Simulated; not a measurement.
# Zn6P4, PBE: a self-consistent calculation at fixed positions

Program: an electronic-structure code (development build), plane waves with its own PAW datasets. The cell is a known structure type with other elements put in, at an estimated volume. It was generated, and needn't be a real material.

## Input

Lengths are in Å, energies in eV and positions fractional. Keys for the starting density, mixing and convergence are left out.

```yaml
crystal:
  lattice:
    - [5.881159, 0.0, 0.0]
    - [0.0, 5.881159, 0.0]
    - [0.0, 0.0, 5.881159]
  atoms:
    - { symbol: Zn, position: [0.0, 0.5, 0.5] }
    - { symbol: Zn, position: [0.0, 0.5, 0.0] }
    - { symbol: Zn, position: [0.5, 0.0, 0.5] }
    - { symbol: Zn, position: [0.0, 0.0, 0.5] }
    - { symbol: Zn, position: [0.5, 0.0, 0.0] }
    - { symbol: Zn, position: [0.5, 0.5, 0.0] }
    - { symbol: P, position: [0.25, 0.25, 0.25] }
    - { symbol: P, position: [0.25, 0.75, 0.75] }
    - { symbol: P, position: [0.75, 0.75, 0.25] }
    - { symbol: P, position: [0.75, 0.25, 0.75] }
kpoints:
  mp_grid: { grid: [3, 3, 3], shift: [0.0, 0.0, 0.0] }
magnetization:
  spin_polarized: false
scf:
  occupations: { method: fermi_dirac }
  lower_state_search: "off"
hamiltonian:
  pseudopotentials: { kind: paw }
  xc: pbe
basis:
  ecutwfc: 420
```

## Result

- Free energy: -22936.7638 eV per cell, -2293.6764 eV per atom (its zero depends on the PAW datasets)
- Energy extrapolated to zero smearing: -22936.7352 eV per cell
- Valence electrons: 92
- k-points at the start of the run: 4
- Spin: not polarised

Electrons near each atom are the smooth valence density's integral over a sphere (radii in Å: Zn 1.40, P 1.39). The spheres may overlap, only waves up to 11 Å⁻¹ are summed, and the values aren't ionic charges.

| Atom | Electrons |
|---|---|
| Zn 1 | 11.20 |
| Zn 2 | 11.20 |
| Zn 3 | 11.20 |
| Zn 4 | 11.20 |
| Zn 5 | 11.20 |
| Zn 6 | 11.20 |
| P 7 | 4.58 |
| P 8 | 4.58 |
| P 9 | 4.58 |
| P 10 | 4.58 |

Long-wave Fourier components of the smooth valence density, as its integral over the cell times exp(-iG·r), in electrons:

| h k l | d, Å | Re | Im |
|---|---|---|---|
| 0 1 1 | 4.159 | -19.2 | 0.00 |
| 0 1 -1 | 4.159 | -19.2 | 0.00 |
| 1 0 1 | 4.159 | -19.2 | 0.00 |
| 1 0 -1 | 4.159 | -19.2 | 0.00 |
| 1 1 0 | 4.159 | -19.2 | 0.00 |
| 1 -1 0 | 4.159 | -19.2 | 0.00 |
| 1 1 1 | 3.396 | 0.00 | 9.10 |
| 1 1 -1 | 3.396 | 0.00 | -9.10 |
| 1 -1 1 | 3.396 | 0.00 | -9.10 |
| 1 -1 -1 | 3.396 | 0.00 | 9.10 |
| 0 0 2 | 2.941 | 43.1 | 0.00 |
| 0 2 0 | 2.941 | 43.1 | 0.00 |
| 2 0 0 | 2.941 | 43.1 | 0.00 |
| 1 1 2 | 2.401 | -14.6 | 0.00 |

This state isn't known to be the ground state.
